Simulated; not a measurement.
# Sn2Mn6C2, a composed functional: a self-consistent calculation at fixed positions

Program: an electronic-structure code (development build), plane waves with its own PAW datasets. The cell is a known structure type with other elements put in, then strained and with its atoms displaced. It was generated, and needn't be a real material.

## Input

Lengths are in Å, energies in eV and positions fractional. Keys for the starting density, mixing and convergence are left out.

```yaml
crystal:
  lattice:
    - [0.011832, 5.475111, -0.052786]
    - [5.587589, 0.011832, -0.072449]
    - [2.854033, 2.783051, -4.038461]
  atoms:
    - { symbol: Sn, position: [0.709251, 0.224706, 0.543157] }
    - { symbol: Sn, position: [0.24791, 0.739718, 0.515924] }
    - { symbol: Mn, position: [0.722373, 0.151159, 0.054094] }
    - { symbol: Mn, position: [0.197115, 0.273284, 0.001305] }
    - { symbol: Mn, position: [0.304117, 0.763157, 0.982723] }
    - { symbol: Mn, position: [0.824958, 0.694474, 0.968856] }
    - { symbol: C, position: [0.013195, 0.021548, 0.01579] }
    - { symbol: C, position: [0.540866, 0.498185, 0.971431] }
    - { symbol: Mn, position: [0.265225, 0.280862, 0.415369] }
    - { symbol: Mn, position: [0.780339, 0.736397, 0.507093] }
kpoints:
  mp_grid: { grid: [4, 4, 5], shift: [0.5, 0.0, 0.5] }
magnetization:
  spin_polarized: false
scf:
  occupations: { method: fermi_dirac }
  lower_state_search: "off"
hamiltonian:
  pseudopotentials: { kind: paw }
  xc: { exchange: r2scan, correlation: pbe }
basis:
  ecutwfc: 500
```

## Result

- Free energy: -35994.1914 eV per cell, -3599.4191 eV per atom (its zero depends on the PAW datasets)
- Energy extrapolated to zero smearing: -35993.9537 eV per cell
- Valence electrons: 126
- k-points at the start of the run: 40
- Spin: not polarised

Electrons near each atom are the smooth valence density's integral over a sphere (radii in Å: Sn 1.40, Mn 1.40, C 1.06). The spheres may overlap, only waves up to 11 Å⁻¹ are summed, and the values aren't ionic charges.

| Atom | Electrons |
|---|---|
| Sn 1 | 12.52 |
| Sn 2 | 12.70 |
| Mn 3 | 15.44 |
| Mn 4 | 15.48 |
| Mn 5 | 15.05 |
| Mn 6 | 15.07 |
| C 7 | 4.47 |
| C 8 | 4.35 |
| Mn 9 | 15.11 |
| Mn 10 | 15.28 |

Long-wave Fourier components of the smooth valence density, as the integral over the cell of the density times exp(-iG·r), in electrons:

| h k l | d, Å | Re | Im |
|---|---|---|---|
| 0 1 1 | 4.628 | -8.32 | -3.35 |
| 1 0 1 | 4.550 | -0.90 | -0.85 |
| 0 1 0 | 4.514 | -0.30 | 1.58 |
| 1 0 0 | 4.468 | 2.18 | -0.12 |
| 0 0 1 | 3.974 | 11.0 | -2.18 |
| 1 1 1 | 3.917 | 7.81 | -2.71 |
| 1 -1 0 | 3.902 | 5.80 | 1.89 |
| 1 1 2 | 2.837 | 2.88 | -13.1 |
| 0 2 1 | 2.793 | 7.33 | -9.30 |
| 1 -1 -1 | 2.791 | -5.03 | 9.96 |
| 1 -1 1 | 2.778 | 2.06 | 1.77 |
| 1 1 0 | 2.745 | -4.27 | 8.84 |
| 2 0 1 | 2.737 | 3.92 | 5.16 |
| 0 1 2 | 2.419 | -3.80 | 0.06 |

This state isn't known to be the ground state. Spin polarisation was switched off, and a magnetic state may lie much lower.
